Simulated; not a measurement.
# Te2Sn2Zr2, PBE: a self-consistent calculation at fixed positions

Program: an electronic-structure code (development build), plane waves with its own PAW datasets. The cell is a known structure type with other elements put in, at an estimated volume. It was generated, and needn't be a real material.

## Input

Lengths are in Å, energies in eV and positions fractional. Keys for the starting density, mixing and convergence are left out.

```yaml
crystal:
  lattice:
    - [4.090084, 0.0, 0.0]
    - [0.0, 4.090084, 0.0]
    - [0.0, 0.0, 8.767909]
  atoms:
    - { symbol: Te, position: [0.0, 0.5, 0.6287] }
    - { symbol: Te, position: [0.5, 0.0, 0.3713] }
    - { symbol: Sn, position: [0.0, 0.0, 0.0] }
    - { symbol: Sn, position: [0.5, 0.5, 0.0] }
    - { symbol: Zr, position: [0.0, 0.5, 0.2734] }
    - { symbol: Zr, position: [0.5, 0.0, 0.7266] }
kpoints:
  mp_grid: { grid: [5, 5, 2], shift: [0.0, 0.0, 0.5] }
magnetization:
  spin_polarized: false
scf:
  occupations: { method: fermi_dirac }
  lower_state_search: "off"
hamiltonian:
  pseudopotentials: { kind: paw }
  xc: pbe
basis:
  ecutwfc: 420
```

## Result

- Free energy: -34379.9977 eV per cell, -5729.9996 eV per atom (its zero depends on the PAW datasets)
- Energy extrapolated to zero smearing: -34379.9487 eV per cell
- Valence electrons: 84
- k-points at the start of the run: 6
- Spin: not polarised

Electrons near each atom are the smooth valence density's integral over a sphere (radii in Å: Te 1.40, Sn 1.40, Zr 1.40). The spheres may overlap, only waves up to 11 Å⁻¹ are summed, and the values aren't ionic charges.

| Atom | Electrons |
|---|---|
| Te 1 | 14.22 |
| Te 2 | 14.22 |
| Sn 3 | 12.40 |
| Sn 4 | 12.40 |
| Zr 5 | 9.94 |
| Zr 6 | 9.94 |

Long-wave Fourier components of the smooth valence density, as its integral over the cell times exp(-iG·r), in electrons:

| h k l | d, Å | Re | Im |
|---|---|---|---|
| 0 0 1 | 8.768 | 2.25 | 0.00 |
| 0 0 2 | 4.384 | 4.16 | 0.00 |
| 0 1 1 | 3.707 | 0.00 | -1.55 |
| 0 1 -1 | 3.707 | 0.00 | 1.55 |
| 1 0 1 | 3.707 | 0.00 | 1.55 |
| 1 0 -1 | 3.707 | 0.00 | -1.55 |
| 0 1 2 | 2.991 | 0.00 | 15.4 |
| 0 1 -2 | 2.991 | 0.00 | -15.4 |
| 1 0 2 | 2.991 | 0.00 | -15.4 |
| 1 0 -2 | 2.991 | 0.00 | 15.4 |
| 0 0 3 | 2.923 | 34.4 | 0.00 |
| 1 1 0 | 2.892 | -13.6 | 0.00 |
| 1 -1 0 | 2.892 | -13.6 | 0.00 |
| 1 1 1 | 2.747 | 28.6 | 0.00 |

This state isn't known to be the ground state.
